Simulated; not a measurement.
# BiB, r2SCAN: a self-consistent calculation at fixed positions

Program: an electronic-structure code (development build), plane waves with its own PAW datasets. The cell is a known structure type with other elements put in, then strained and with its atoms displaced. It was generated, and needn't be a real material.

## Input

Lengths are in Å, energies in eV and positions fractional. Keys for the starting density, mixing and convergence are left out.

```yaml
crystal:
  lattice:
    - [3.32523, -0.060952, -0.005405]
    - [-0.060952, 3.33691, -0.067764]
    - [-0.005405, -0.067764, 3.369495]
  atoms:
    - { symbol: Bi, position: [0.006176, 0.999566, 0.018759] }
    - { symbol: B, position: [0.452349, 0.514862, 0.493751] }
kpoints:
  mp_grid: { grid: [5, 5, 5], shift: [0.5, 0.5, 0.0] }
magnetization:
  spin_polarized: false
scf:
  occupations: { method: gaussian, width: 0.1263 }
  lower_state_search: "off"
hamiltonian:
  pseudopotentials: { kind: paw }
  xc: r2scan
basis:
  ecutwfc: 500
```

## Result

- Free energy: -12564.2213 eV per cell, -6282.1107 eV per atom (its zero depends on the PAW datasets)
- Energy extrapolated to zero smearing: -12564.2166 eV per cell
- Valence electrons: 18
- k-points at the start of the run: 63
- Spin: not polarised

Electrons near each atom are the smooth valence density's integral over a sphere (radii in Å: Bi 1.40, B 1.15). The spheres may overlap, only waves up to 11 Å⁻¹ are summed, and the values aren't ionic charges.

| Atom | Electrons |
|---|---|
| Bi 1 | 12.79 |
| B 2 | 2.26 |

Long-wave Fourier components of the smooth valence density, as its integral over the cell times exp(-iG·r), in electrons:

| h k l | d, Å | Re | Im |
|---|---|---|---|
| 0 0 1 | 3.367 | 7.21 | -1.10 |
| 0 1 0 | 3.333 | 7.21 | 0.17 |
| 1 0 0 | 3.324 | 7.24 | -0.79 |
| 0 1 -1 | 2.418 | 6.74 | 0.61 |
| 1 -1 0 | 2.398 | 6.63 | 0.05 |
| 1 0 -1 | 2.371 | 6.51 | 0.65 |
| 1 0 1 | 2.360 | 6.39 | -0.66 |
| 0 1 1 | 2.322 | 6.29 | -0.68 |
| 1 1 0 | 2.312 | 6.28 | -0.06 |
| 1 -1 1 | 1.978 | 3.95 | -0.80 |
| 1 1 -1 | 1.934 | 3.81 | 0.30 |
| 1 -1 -1 | 1.930 | 3.83 | 0.23 |
| 1 1 1 | 1.879 | 3.61 | -0.64 |
| 0 0 2 | 1.684 | 3.04 | -0.69 |

This state isn't known to be the ground state.
